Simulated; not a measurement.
# S13P4Hg4, r2SCAN: a self-consistent calculation at fixed positions

Program: an electronic-structure code (development build), plane waves with its own PAW datasets. The cell is a crystal's, with a point defect. It was generated, and needn't be a real material.

## Input

Lengths are in Å, energies in eV and positions fractional. Keys for the starting density, mixing and convergence are left out.

```yaml
crystal:
  lattice:
    - [3.569526, 2.813446, 8.089367]
    - [5.567342, -2.964416, 0.049016]
    - [1.875904, 5.852026, -8.125092]
  atoms:
    - { symbol: S, position: [0.006826, 0.015693, 0.775558] }
    - { symbol: S, position: [0.50246, 0.530111, 0.255641] }
    - { symbol: S, position: [0.257186, 0.699999, 0.504355] }
    - { symbol: S, position: [0.757115, 0.195648, 0.994477] }
    - { symbol: S, position: [0.496773, 0.024178, 0.137405] }
    - { symbol: S, position: [0.984683, 0.526289, 0.636937] }
    - { symbol: S, position: [0.370445, 0.127142, 0.730061] }
    - { symbol: S, position: [0.880715, 0.601599, 0.221446] }
    - { symbol: P, position: [0.095623, 0.725338, 0.813252] }
    - { symbol: P, position: [0.599283, 0.179241, 0.302575] }
    - { symbol: P, position: [0.405186, 0.789461, 0.711087] }
    - { symbol: P, position: [0.868062, 0.266699, 0.180694] }
    - { symbol: Hg, position: [0.204856, 0.214901, 0.015693] }
    - { symbol: Hg, position: [0.726773, 0.702761, 0.509108] }
    - { symbol: Hg, position: [0.28382, 0.292291, 0.470664] }
    - { symbol: Hg, position: [0.793926, 0.798832, 0.002675] }
    - { symbol: S, position: [0.104127, 0.645463, 0.009918] }
    - { symbol: S, position: [0.595424, 0.147574, 0.505175] }
    - { symbol: S, position: [0.125717, 0.128251, 0.246842] }
    - { symbol: S, position: [0.643916, 0.621475, 0.762047] }
    - { symbol: S, position: [0.850307, 0.123639, 0.352008] }
kpoints:
  mp_grid: { grid: [3, 3, 2], shift: [0.5, 0.5, 0.0] }
magnetization:
  spin_polarized: false
scf:
  occupations: { method: fermi_dirac }
  lower_state_search: "off"
hamiltonian:
  pseudopotentials: { kind: paw }
  xc: r2scan
basis:
  ecutwfc: 500
```

## Result

- Free energy: -70123.9460 eV per cell, -3339.2355 eV per atom (its zero depends on the PAW datasets)
- Energy extrapolated to zero smearing: -70123.9110 eV per cell
- Valence electrons: 178
- k-points at the start of the run: 10
- Spin: not polarised

Electrons near each atom are the smooth valence density's integral over a sphere (radii in Å: S 1.32, P 1.39, Hg 1.40). The spheres may overlap, only waves up to 11 Å⁻¹ are summed, and the values aren't ionic charges.

| Atom | Electrons |
|---|---|
| S 1 | 5.59 |
| S 2 | 5.20 |
| S 3 | 5.41 |
| S 4 | 5.81 |
| S 5 | 5.74 |
| S 6 | 5.53 |
| S 7 | 5.32 |
| S 8 | 5.40 |
| P 9 | 5.45 |
| P 10 | 5.67 |
| P 11 | 5.03 |
| P 12 | 5.77 |
| Hg 13 | 18.45 |
| Hg 14 | 18.57 |
| Hg 15 | 18.61 |
| Hg 16 | 18.66 |
| S 17 | 5.34 |
| S 18 | 5.32 |
| S 19 | 5.41 |
| S 20 | 5.36 |
| S 21 | 5.48 |

Long-wave Fourier components of the smooth valence density, as its integral over the cell times exp(-iG·r), in electrons:

| h k l | d, Å | Re | Im |
|---|---|---|---|
| 0 0 1 | 9.093 | -0.55 | -8.59 |
| 1 0 0 | 8.161 | 6.62 | 5.47 |
| 1 0 -1 | 8.092 | 17.3 | 0.90 |
| 0 1 0 | 6.173 | 3.76 | -3.79 |
| 1 1 -1 | 5.440 | -2.45 | 0.22 |
| 1 1 0 | 5.390 | -50.2 | 4.41 |
| 0 1 -1 | 5.168 | 37.5 | 0.47 |
| 1 0 1 | 5.067 | 24.9 | 3.70 |
| 0 1 1 | 5.049 | -1.80 | -0.17 |
| 1 0 -2 | 5.018 | 1.28 | -0.02 |
| 1 -1 0 | 4.560 | 45.7 | -5.00 |
| 0 0 2 | 4.547 | 42.8 | -4.98 |
| 2 0 -1 | 4.542 | -0.01 | -8.58 |
| 1 -1 -1 | 4.507 | -4.36 | 2.94 |

This state isn't known to be the ground state.
